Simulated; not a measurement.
# Ca2O10RbTa3, PBE: a self-consistent calculation at fixed positions

Program: an electronic-structure code (development build), plane waves with its own PAW datasets. The cell matches entry 1522042 of the Crystallography Open Database, at 0.980 times its volume per atom.

## Input

Lengths are in Å, energies in eV and positions fractional. Keys for the starting density, mixing and convergence are left out.

```yaml
crystal:
  lattice:
    - [3.830995, 0.0, 0.0]
    - [0.0, 3.830995, 0.0]
    - [0.0, 0.0, 14.941408]
  atoms:
    - { symbol: Ca, position: [0.5, 0.5, 0.146] }
    - { symbol: Ca, position: [0.5, 0.5, 0.854] }
    - { symbol: O, position: [0.0, 0.0, 0.404] }
    - { symbol: O, position: [0.0, 0.0, 0.596] }
    - { symbol: O, position: [0.0, 0.5, 0.264] }
    - { symbol: O, position: [0.5, 0.0, 0.264] }
    - { symbol: O, position: [0.0, 0.5, 0.736] }
    - { symbol: O, position: [0.5, 0.0, 0.736] }
    - { symbol: O, position: [0.0, 0.5, 0.0] }
    - { symbol: O, position: [0.5, 0.0, 0.0] }
    - { symbol: O, position: [0.0, 0.0, 0.122] }
    - { symbol: O, position: [0.0, 0.0, 0.878] }
    - { symbol: Rb, position: [0.5, 0.5, 0.5] }
    - { symbol: Ta, position: [0.0, 0.0, 0.0] }
    - { symbol: Ta, position: [0.0, 0.0, 0.2835] }
    - { symbol: Ta, position: [0.0, 0.0, 0.7165] }
kpoints:
  mp_grid: { grid: [5, 5, 2], shift: [0.5, 0.5, 0.0] }
magnetization:
  spin_polarized: false
scf:
  occupations: { method: fermi_dirac }
  lower_state_search: "off"
hamiltonian:
  pseudopotentials: { kind: paw }
  xc: pbe
basis:
  ecutwfc: 420
```

## Result

- Free energy: -42391.7475 eV per cell, -2649.4842 eV per atom (its zero depends on the PAW datasets)
- Energy extrapolated to zero smearing: -42391.7475 eV per cell
- Valence electrons: 128
- k-points at the start of the run: 12
- Spin: not polarised

Electrons near each atom are the smooth valence density's integral over a sphere (radii in Å: Ca 1.40, O 0.95, Rb 1.40, Ta 1.40). The spheres may overlap, only waves up to 11 Å⁻¹ are summed, and the values aren't ionic charges.

| Atom | Electrons |
|---|---|
| Ca 1 | 8.36 |
| Ca 2 | 8.36 |
| O 3 | 5.71 |
| O 4 | 5.71 |
| O 5 | 5.86 |
| O 6 | 5.86 |
| O 7 | 5.86 |
| O 8 | 5.86 |
| O 9 | 5.89 |
| O 10 | 5.89 |
| O 11 | 5.83 |
| O 12 | 5.83 |
| Rb 13 | 7.45 |
| Ta 14 | 13.01 |
| Ta 15 | 12.36 |
| Ta 16 | 12.36 |

Long-wave Fourier components of the smooth valence density, as its integral over the cell times exp(-iG·r), in electrons:

| h k l | d, Å | Re | Im |
|---|---|---|---|
| 0 0 1 | 14.941 | 18.9 | 0.00 |
| 0 0 2 | 7.471 | -12.7 | 0.00 |
| 0 0 3 | 4.981 | 12.3 | 0.00 |
| 0 1 0 | 3.831 | 26.3 | 0.00 |
| 1 0 0 | 3.831 | 26.3 | 0.00 |
| 0 0 4 | 3.735 | 23.9 | 0.00 |
| 0 1 1 | 3.711 | 0.91 | 0.00 |
| 0 1 -1 | 3.711 | 0.91 | 0.00 |
| 1 0 1 | 3.711 | 0.91 | 0.00 |
| 1 0 -1 | 3.711 | 0.91 | 0.00 |
| 0 1 2 | 3.409 | -3.77 | 0.00 |
| 0 1 -2 | 3.409 | -3.77 | 0.00 |
| 1 0 2 | 3.409 | -3.77 | 0.00 |
| 1 0 -2 | 3.409 | -3.77 | 0.00 |

This state isn't known to be the ground state.
